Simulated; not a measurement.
# N4S4Sr2B4, a composed functional: a self-consistent calculation at fixed positions

Program: an electronic-structure code (development build), plane waves with its own PAW datasets. The cell is disordered. It was generated, and needn't be a real material.

## Input

Lengths are in Å, energies in eV and positions fractional. Keys for the starting density, mixing and convergence are left out.

```yaml
crystal:
  lattice:
    - [6.397444, 1.099995, 0.715751]
    - [-0.125487, 6.013983, -0.782511]
    - [-0.314867, -0.45499, 7.267772]
  atoms:
    - { symbol: "N", position: [0.072406, 0.859909, 0.386051] }
    - { symbol: "N", position: [0.309124, 0.024684, 0.242031] }
    - { symbol: "N", position: [0.626366, 0.039778, 0.98113] }
    - { symbol: "N", position: [0.190947, 0.730814, 0.10916] }
    - { symbol: S, position: [0.212343, 0.06529, 0.643128] }
    - { symbol: S, position: [0.611953, 0.313746, 0.779986] }
    - { symbol: S, position: [0.279753, 0.240086, 0.999016] }
    - { symbol: S, position: [0.530739, 0.245402, 0.426514] }
    - { symbol: Sr, position: [0.658309, 0.758431, 0.520927] }
    - { symbol: Sr, position: [0.157754, 0.582104, 0.713005] }
    - { symbol: B, position: [0.342039, 0.527432, 0.28828] }
    - { symbol: B, position: [0.547389, 0.719689, 0.061652] }
    - { symbol: B, position: [0.015026, 0.441364, 0.258456] }
    - { symbol: B, position: [0.726747, 0.3734, 0.101514] }
kpoints:
  mp_grid: { grid: [3, 3, 3], shift: [0.5, 0.0, 0.5] }
magnetization:
  spin_polarized: false
scf:
  occupations: { method: gaussian, width: 0.0219 }
  lower_state_search: "off"
hamiltonian:
  pseudopotentials: { kind: paw }
  xc: { exchange: pbe, correlation: pbe }
basis:
  ecutwfc: 420
```

## Result

- Free energy: -12832.4522 eV per cell, -916.6037 eV per atom (its zero depends on the PAW datasets)
- Energy extrapolated to zero smearing: -12832.4504 eV per cell
- Valence electrons: 76
- k-points at the start of the run: 14
- Spin: not polarised

Electrons near each atom are the smooth valence density's integral over a sphere (radii in Å: N 1.02, S 1.32, Sr 1.40, B 1.15). The spheres may overlap, only waves up to 11 Å⁻¹ are summed, and the values aren't ionic charges.

| Atom | Electrons |
|---|---|
| N 1 | 4.24 |
| N 2 | 4.20 |
| N 3 | 4.26 |
| N 4 | 4.30 |
| S 5 | 5.07 |
| S 6 | 5.04 |
| S 7 | 4.93 |
| S 8 | 5.05 |
| Sr 9 | 7.94 |
| Sr 10 | 7.95 |
| B 11 | 2.13 |
| B 12 | 1.98 |
| B 13 | 2.07 |
| B 14 | 2.03 |

Long-wave Fourier components of the smooth valence density, as its integral over the cell times exp(-iG·r), in electrons:

| h k l | d, Å | Re | Im |
|---|---|---|---|
| 0 0 1 | 7.131 | -3.26 | -1.66 |
| 1 0 0 | 6.450 | -9.10 | -12.0 |
| 0 1 0 | 5.892 | 1.35 | 1.64 |
| 0 1 -1 | 5.064 | -3.83 | -2.90 |
| 1 0 1 | 4.997 | -4.52 | -2.14 |
| 1 1 0 | 4.706 | -2.31 | 7.24 |
| 1 0 -1 | 4.596 | 0.53 | -2.31 |
| 0 1 1 | 4.154 | 2.54 | -10.7 |
| 1 1 -1 | 4.118 | 5.46 | 3.66 |
| 1 -1 0 | 4.064 | -4.81 | -8.73 |
| 1 -1 1 | 3.861 | -11.9 | 3.11 |
| 1 1 1 | 3.762 | -3.63 | 0.51 |
| 0 0 2 | 3.566 | 1.76 | -4.28 |
| 0 1 -2 | 3.361 | 1.59 | 0.58 |

This state isn't known to be the ground state.
